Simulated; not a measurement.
# I2H2Zn2, a composed functional: a self-consistent calculation at fixed positions

Program: an electronic-structure code (development build), plane waves with its own PAW datasets. The cell is a known structure type with other elements put in, at an estimated volume. It was generated, and needn't be a real material.

## Input

Lengths are in Å, energies in eV and positions fractional. Keys for the starting density, mixing and convergence are left out.

```yaml
crystal:
  lattice:
    - [4.332743, 0.0, 0.0]
    - [-2.166371, 3.75227, 0.0]
    - [0.0, 0.0, 9.385827]
  atoms:
    - { symbol: I, position: [0.3333, 0.6667, 0.25] }
    - { symbol: I, position: [0.6666, 0.3333, 0.75] }
    - { symbol: H, position: [0.0, 0.0, 0.0] }
    - { symbol: H, position: [0.0, 0.0, 0.5] }
    - { symbol: Zn, position: [0.3333, 0.6667, 0.75] }
    - { symbol: Zn, position: [0.6666, 0.3333, 0.25] }
kpoints:
  mp_grid: { grid: [5, 5, 2], shift: [0.0, 0.0, 0.5] }
magnetization:
  spin_polarized: false
scf:
  occupations: { method: cold, width: 0.0999 }
  lower_state_search: "off"
hamiltonian:
  pseudopotentials: { kind: paw }
  xc: { exchange: { pbe: 0.58, rpw86: 0.42 }, correlation: pbe }
total_charge: -2
basis:
  ecutwfc: 420
```

## Result

- Free energy: -21748.1573 eV per cell, -3624.6929 eV per atom (its zero depends on the PAW datasets)
- Energy extrapolated to zero smearing: -21748.1567 eV per cell
- Valence electrons: 62
- k-points at the start of the run: 9
- Spin: not polarised

Electrons near each atom are the smooth valence density's integral over a sphere (radii in Å: I 1.40, H 0.66, Zn 1.40). The spheres may overlap, only waves up to 11 Å⁻¹ are summed, and the values aren't ionic charges.

| Atom | Electrons |
|---|---|
| I 1 | 15.36 |
| I 2 | 15.36 |
| H 3 | 0.60 |
| H 4 | 0.60 |
| Zn 5 | 11.51 |
| Zn 6 | 11.51 |

Long-wave Fourier components of the smooth valence density, as its integral over the cell times exp(-iG·r), in electrons:

| h k l | d, Å | Re | Im |
|---|---|---|---|
| 0 0 2 | 4.693 | -44.8 | 0.00 |
| 0 1 0 | 3.752 | -19.3 | 0.00 |
| 1 0 0 | 3.752 | -19.3 | -0.01 |
| 1 -1 0 | 3.752 | -19.3 | -0.01 |
| 0 1 1 | 3.484 | 3.97 | 0.00 |
| 0 1 -1 | 3.484 | -3.97 | 0.00 |
| 1 0 1 | 3.484 | -3.97 | 0.00 |
| 1 0 -1 | 3.484 | 3.97 | 0.00 |
| 1 -1 1 | 3.484 | 3.97 | 0.00 |
| 1 -1 -1 | 3.484 | -3.97 | 0.00 |
| 0 1 2 | 2.931 | 19.9 | 0.00 |
| 0 1 -2 | 2.931 | 19.9 | 0.00 |
| 1 0 2 | 2.931 | 19.9 | 0.01 |
| 1 0 -2 | 2.931 | 19.9 | 0.01 |

This state isn't known to be the ground state.
